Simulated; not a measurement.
# WNa3F6, a composed functional: a self-consistent calculation at fixed positions

Program: an electronic-structure code (development build), plane waves with its own PAW datasets. The cell is a known structure type with other elements put in, at an estimated volume. It was generated, and needn't be a real material.

## Input

Lengths are in Å, energies in eV and positions fractional. Keys for the starting density, mixing and convergence are left out.

```yaml
crystal:
  lattice:
    - [0.0, 4.071098, 4.071098]
    - [4.071098, 0.0, 4.071098]
    - [4.071098, 4.071098, 0.0]
  atoms:
    - { symbol: W, position: [0.0, 0.0, 0.0] }
    - { symbol: Na, position: [0.25, 0.25, 0.25] }
    - { symbol: Na, position: [0.75, 0.75, 0.75] }
    - { symbol: Na, position: [0.5, 0.5, 0.5] }
    - { symbol: F, position: [0.7971, 0.2029, 0.2029] }
    - { symbol: F, position: [0.2029, 0.7971, 0.2029] }
    - { symbol: F, position: [0.2029, 0.7971, 0.7971] }
    - { symbol: F, position: [0.7971, 0.2029, 0.7971] }
    - { symbol: F, position: [0.2029, 0.2029, 0.7971] }
    - { symbol: F, position: [0.7971, 0.7971, 0.2029] }
kpoints:
  mp_grid: { grid: [4, 4, 4], shift: [0.0, 0.0, 0.0] }
magnetization:
  spin_polarized: false
scf:
  occupations: { method: gaussian, width: 0.0769 }
  lower_state_search: "off"
hamiltonian:
  pseudopotentials: { kind: paw }
  xc: { exchange: r2scan, correlation: pbe }
basis:
  ecutwfc: 500
```

## Result

- Free energy: -19712.5660 eV per cell, -1971.2566 eV per atom (its zero depends on the PAW datasets)
- Energy extrapolated to zero smearing: -19712.5457 eV per cell
- Valence electrons: 83
- k-points at the start of the run: 8
- Spin: not polarised

Electrons near each atom are the smooth valence density's integral over a sphere (radii in Å: W 1.40, Na 1.40, F 0.96). The spheres may overlap, only waves up to 11 Å⁻¹ are summed, and the values aren't ionic charges.

| Atom | Electrons |
|---|---|
| W 1 | 18.43 |
| Na 2 | 8.26 |
| Na 3 | 8.26 |
| Na 4 | 8.29 |
| F 5 | 7.06 |
| F 6 | 7.06 |
| F 7 | 7.06 |
| F 8 | 7.06 |
| F 9 | 7.06 |
| F 10 | 7.06 |

Long-wave Fourier components of the smooth valence density, as its integral over the cell times exp(-iG·r), in electrons:

| h k l | d, Å | Re | Im |
|---|---|---|---|
| 0 0 1 | 4.701 | 13.7 | 0.00 |
| 0 1 0 | 4.701 | 13.7 | 0.00 |
| 1 0 0 | 4.701 | 13.7 | 0.00 |
| 1 1 1 | 4.701 | 13.7 | 0.00 |
| 0 1 1 | 4.071 | 16.4 | 0.00 |
| 1 0 1 | 4.071 | 16.4 | 0.00 |
| 1 1 0 | 4.071 | 16.4 | 0.00 |
| 1 2 1 | 2.879 | 19.5 | 0.00 |
| 2 1 1 | 2.879 | 19.5 | 0.00 |
| 0 1 -1 | 2.879 | 19.5 | 0.00 |
| 1 0 -1 | 2.879 | 19.5 | 0.00 |
| 1 1 2 | 2.879 | 19.5 | 0.00 |
| 1 -1 0 | 2.879 | 19.5 | 0.00 |
| 0 1 2 | 2.455 | -2.16 | 0.00 |

This state isn't known to be the ground state.
